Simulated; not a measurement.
# InLaAg2, PBE: a self-consistent calculation at fixed positions

Program: an electronic-structure code (development build), plane waves with its own PAW datasets. The cell is a known structure type with other elements put in, at an estimated volume. It was generated, and needn't be a real material.

## Input

Lengths are in Å, energies in eV and positions fractional. Keys for the starting density, mixing and convergence are left out.

```yaml
crystal:
  lattice:
    - [0.0, 3.51117, 3.51117]
    - [3.51117, 0.0, 3.51117]
    - [3.51117, 3.51117, 0.0]
  atoms:
    - { symbol: In, position: [0.0, 0.0, 0.0] }
    - { symbol: La, position: [0.5, 0.5, 0.5] }
    - { symbol: Ag, position: [0.25, 0.25, 0.25] }
    - { symbol: Ag, position: [0.75, 0.75, 0.75] }
kpoints:
  mp_grid: { grid: [5, 5, 5], shift: [0.0, 0.0, 0.0] }
magnetization:
  spin_polarized: false
scf:
  occupations: { method: fermi_dirac, width: 0.0561 }
  lower_state_search: "off"
hamiltonian:
  pseudopotentials: { kind: paw }
  xc: pbe
basis:
  ecutwfc: 420
```

## Result

- Free energy: -27030.3400 eV per cell, -6757.5850 eV per atom (its zero depends on the PAW datasets)
- Energy extrapolated to zero smearing: -27030.3311 eV per cell
- Valence electrons: 62
- k-points at the start of the run: 10
- Spin: not polarised

Electrons near each atom are the smooth valence density's integral over a sphere (radii in Å: In 1.40, La 1.40, Ag 1.40). The spheres may overlap, only waves up to 11 Å⁻¹ are summed, and the values aren't ionic charges.

| Atom | Electrons |
|---|---|
| In 1 | 11.50 |
| La 2 | 8.31 |
| Ag 3 | 18.15 |
| Ag 4 | 18.15 |

Long-wave Fourier components of the smooth valence density, as its integral over the cell times exp(-iG·r), in electrons:

| h k l | d, Å | Re | Im |
|---|---|---|---|
| 0 0 1 | 4.054 | 3.37 | 0.00 |
| 0 1 0 | 4.054 | 3.37 | 0.00 |
| 1 0 0 | 4.054 | 3.37 | 0.00 |
| 1 1 1 | 4.054 | 3.37 | 0.00 |
| 0 1 1 | 3.511 | -14.3 | 0.00 |
| 1 0 1 | 3.511 | -14.3 | 0.00 |
| 1 1 0 | 3.511 | -14.3 | 0.00 |
| 0 1 -1 | 2.483 | 30.4 | 0.00 |
| 1 0 -1 | 2.483 | 30.4 | 0.00 |
| 1 -1 0 | 2.483 | 30.4 | 0.00 |
| 1 1 2 | 2.483 | 30.4 | 0.00 |
| 1 2 1 | 2.483 | 30.4 | 0.00 |
| 2 1 1 | 2.483 | 30.4 | 0.00 |
| 1 -1 1 | 2.117 | 3.37 | 0.00 |

This state isn't known to be the ground state.
